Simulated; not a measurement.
# PbRb2F6, LC-ωPBE: a self-consistent calculation at fixed positions

Program: an electronic-structure code (development build), plane waves with its own PAW datasets. The cell is a known structure type with other elements put in, then strained and with its atoms displaced. It was generated, and needn't be a real material.

## Input

Lengths are in Å, energies in eV and positions fractional. Keys for the starting density, mixing and convergence are left out.

```yaml
crystal:
  lattice:
    - [3.038833, 5.503355, 0.125732]
    - [-2.872711, 5.407445, 0.025232]
    - [0.080677, 0.069967, 4.981862]
  atoms:
    - { symbol: Pb, position: [0.995694, 0.004749, 0.473862] }
    - { symbol: Rb, position: [0.673274, 0.660548, 0.18792] }
    - { symbol: Rb, position: [0.317007, 0.350571, 0.798992] }
    - { symbol: F, position: [0.137265, 0.187851, 0.273185] }
    - { symbol: F, position: [0.675103, 0.159053, 0.289558] }
    - { symbol: F, position: [0.15567, 0.685763, 0.253367] }
    - { symbol: F, position: [0.318003, 0.825925, 0.744627] }
    - { symbol: F, position: [0.836434, 0.859097, 0.72254] }
    - { symbol: F, position: [0.833036, 0.311273, 0.729815] }
kpoints:
  mp_grid: { grid: [2, 2, 2], shift: [0, 0, 0] }
magnetization:
  spin_polarized: false
scf:
  occupations: { method: gaussian, width: 0.2262 }
hamiltonian:
  pseudopotentials: { kind: paw }
  xc: lc_wpbe
basis:
  ecutwfc: 420
```

## Result

The hybrid ran on the mesh above. Its free energy and density were then corrected to a 4×4×4 mesh, by adding the change that a PBE run showed between the two meshes.

- Free energy: -23293.7958 eV per cell, -2588.1995 eV per atom (its zero depends on the PAW datasets)
- Valence electrons: 74
- k-points at the start of the run: 8
- Spin: not polarised

Electrons near each atom are the smooth valence density's integral over a sphere (radii in Å: Pb 1.40, Rb 1.40, F 0.96). The spheres may overlap, only waves up to 11 Å⁻¹ are summed, and the values aren't ionic charges.

| Atom | Electrons |
|---|---|
| Pb 1 | 12.48 |
| Rb 2 | 7.45 |
| Rb 3 | 7.45 |
| F 4 | 6.74 |
| F 5 | 6.76 |
| F 6 | 6.75 |
| F 7 | 6.69 |
| F 8 | 6.73 |
| F 9 | 6.74 |

Long-wave Fourier components of the smooth valence density, as its integral over the cell times exp(-iG·r), in electrons:

| h k l | d, Å | Re | Im |
|---|---|---|---|
| 1 1 0 | 5.452 | 14.0 | 1.18 |
| 1 0 0 | 5.262 | 13.8 | 0.87 |
| 0 1 0 | 5.128 | 11.4 | -0.75 |
| 0 0 1 | 4.978 | -10.7 | -1.26 |
| 1 1 1 | 3.727 | -11.0 | -0.67 |
| 1 0 1 | 3.695 | -11.2 | -4.12 |
| 1 1 -1 | 3.628 | -11.1 | -1.61 |
| 0 1 -1 | 3.600 | -10.5 | 2.82 |
| 0 1 1 | 3.545 | -13.2 | 1.77 |
| 1 0 -1 | 3.543 | -10.2 | 0.39 |
| 2 1 0 | 3.139 | 5.52 | 0.11 |
| 1 2 0 | 3.054 | 5.39 | 2.46 |
| 1 -1 0 | 2.954 | 4.24 | 3.43 |
| 2 2 0 | 2.726 | -11.3 | 0.10 |

This state isn't known to be the ground state.
